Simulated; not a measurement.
# Cu2Te6, r2SCAN: a self-consistent calculation at fixed positions

Program: an electronic-structure code (development build), plane waves with its own PAW datasets. The cell is a known structure type with other elements put in, at an estimated volume. It was generated, and needn't be a real material.

## Input

Lengths are in Å, energies in eV and positions fractional. Keys for the starting density, mixing and convergence are left out.

```yaml
crystal:
  lattice:
    - [0.0, -3.822051, 5.612766]
    - [3.11816, -2.210223, -5.612766]
    - [4.275821, 2.210223, 5.612766]
  atoms:
    - { symbol: Cu, position: [0.0, 0.0, 0.0] }
    - { symbol: Cu, position: [0.5, 0.5, 0.5] }
    - { symbol: Te, position: [0.4, 0.9, 0.75] }
    - { symbol: Te, position: [0.1, 0.25, 0.75] }
    - { symbol: Te, position: [0.75, 0.6, 0.75] }
    - { symbol: Te, position: [0.6, 0.1, 0.25] }
    - { symbol: Te, position: [0.9, 0.75, 0.25] }
    - { symbol: Te, position: [0.25, 0.4, 0.25] }
kpoints:
  mp_grid: { grid: [3, 3, 3], shift: [0.0, 0.0, 0.0] }
magnetization:
  spin_polarized: false
scf:
  occupations: { method: fermi_dirac }
  lower_state_search: "off"
hamiltonian:
  pseudopotentials: { kind: paw }
  xc: r2scan
basis:
  ecutwfc: 500
```

## Result

- Free energy: -55228.4167 eV per cell, -6903.5521 eV per atom (its zero depends on the PAW datasets)
- Energy extrapolated to zero smearing: -55228.2739 eV per cell
- Valence electrons: 134
- k-points at the start of the run: 6
- Spin: not polarised

Electrons near each atom are the smooth valence density's integral over a sphere (radii in Å: Cu 1.40, Te 1.40). The spheres may overlap, only waves up to 11 Å⁻¹ are summed, and the values aren't ionic charges.

| Atom | Electrons |
|---|---|
| Cu 1 | 18.47 |
| Cu 2 | 18.47 |
| Te 3 | 13.91 |
| Te 4 | 13.91 |
| Te 5 | 13.91 |
| Te 6 | 13.91 |
| Te 7 | 13.91 |
| Te 8 | 13.91 |

Long-wave Fourier components of the smooth valence density, as its integral over the cell times exp(-iG·r), in electrons:

| h k l | d, Å | Re | Im |
|---|---|---|---|
| 0 1 -1 | 4.986 | 38.4 | 0.00 |
| 1 -1 0 | 4.986 | 38.4 | 0.00 |
| 1 0 1 | 4.986 | 38.4 | 0.00 |
| 0 1 1 | 3.672 | 27.5 | 0.00 |
| 1 0 -1 | 3.672 | 27.5 | 0.00 |
| 1 -1 2 | 3.672 | 27.5 | 0.00 |
| 1 -2 1 | 3.395 | 0.06 | 0.00 |
| 1 1 0 | 3.395 | 0.06 | 0.00 |
| 2 -1 1 | 3.395 | 0.06 | 0.00 |
| 0 0 2 | 3.135 | -28.4 | 0.00 |
| 1 1 -1 | 2.986 | -47.6 | 0.00 |
| 1 -2 2 | 2.986 | 47.6 | 0.00 |
| 1 1 1 | 2.986 | 47.6 | 0.00 |
| 1 -2 0 | 2.986 | -47.6 | 0.00 |

This state isn't known to be the ground state.
